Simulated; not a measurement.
# Ca4Zn2As4, r2SCAN: a self-consistent calculation at fixed positions

Program: an electronic-structure code (development build), plane waves with its own PAW datasets. The cell is a known structure type with other elements put in, at an estimated volume, with no exact symmetry. It was generated, and needn't be a real material.

## Input

Lengths are in Å, energies in eV and positions fractional. Keys for the starting density, mixing and convergence are left out.

```yaml
crystal:
  lattice:
    - [4.13478235, -0.14242092, -0.03733816]
    - [2.33971342, -8.23927206, 0.15304861]
    - [0.06178033, 0.14859486, -7.13661485]
  atoms:
    - { symbol: Ca, position: [0.312908, 0.403617, 0.43255] }
    - { symbol: Ca, position: [0.720436, 0.585223, 0.936907] }
    - { symbol: Ca, position: [0.498674, 0.046706, 0.766284] }
    - { symbol: Ca, position: [0.507861, 0.929475, 0.281132] }
    - { symbol: Zn, position: [0.082437, 0.812489, 0.614857] }
    - { symbol: Zn, position: [0.926194, 0.186522, 0.103459] }
    - { symbol: As, position: [0.075143, 0.872851, 0.973498] }
    - { symbol: As, position: [0.9308, 0.126563, 0.478031] }
    - { symbol: As, position: [0.350141, 0.36967, 0.017791] }
    - { symbol: As, position: [0.692474, 0.650803, 0.502298] }
kpoints:
  mp_grid: { grid: [5, 3, 3], shift: [0.0, 0.5, 0.0] }
magnetization:
  spin_polarized: false
scf:
  occupations: { method: fermi_dirac }
  lower_state_search: "off"
hamiltonian:
  pseudopotentials: { kind: paw }
  xc: r2scan
basis:
  ecutwfc: 500
```

## Result

- Free energy: -33407.1946 eV per cell, -3340.7195 eV per atom (its zero depends on the PAW datasets)
- Energy extrapolated to zero smearing: -33407.1945 eV per cell
- Valence electrons: 124
- k-points at the start of the run: 23
- Spin: not polarised

Electrons near each atom are the smooth valence density's integral over a sphere (radii in Å: Ca 1.40, Zn 1.40, As 1.40). The spheres may overlap, only waves up to 11 Å⁻¹ are summed, and the values aren't ionic charges.

| Atom | Electrons |
|---|---|
| Ca 1 | 8.41 |
| Ca 2 | 8.43 |
| Ca 3 | 8.48 |
| Ca 4 | 8.51 |
| Zn 5 | 11.28 |
| Zn 6 | 11.16 |
| As 7 | 14.21 |
| As 8 | 14.19 |
| As 9 | 14.19 |
| As 10 | 14.22 |

Long-wave Fourier components of the smooth valence density, as its integral over the cell times exp(-iG·r), in electrons:

| h k l | d, Å | Re | Im |
|---|---|---|---|
| 0 1 0 | 8.148 | 12.2 | 1.93 |
| 0 0 1 | 7.131 | -0.35 | -0.45 |
| 0 1 -1 | 5.484 | 12.1 | -11.7 |
| 0 1 1 | 5.256 | -16.1 | -7.77 |
| 0 2 0 | 4.074 | -2.87 | 2.47 |
| 1 1 0 | 4.067 | 11.8 | 0.62 |
| 1 0 0 | 3.937 | 9.50 | 1.34 |
| 0 2 -1 | 3.604 | 0.39 | 21.2 |
| 0 0 2 | 3.565 | 43.9 | -0.94 |
| 1 1 1 | 3.547 | -2.33 | 8.86 |
| 1 1 -1 | 3.520 | 10.4 | 7.92 |
| 1 0 1 | 3.490 | 0.71 | -9.90 |
| 0 2 1 | 3.474 | 5.58 | 23.0 |
| 1 0 -1 | 3.405 | -1.83 | -13.1 |

This state isn't known to be the ground state.
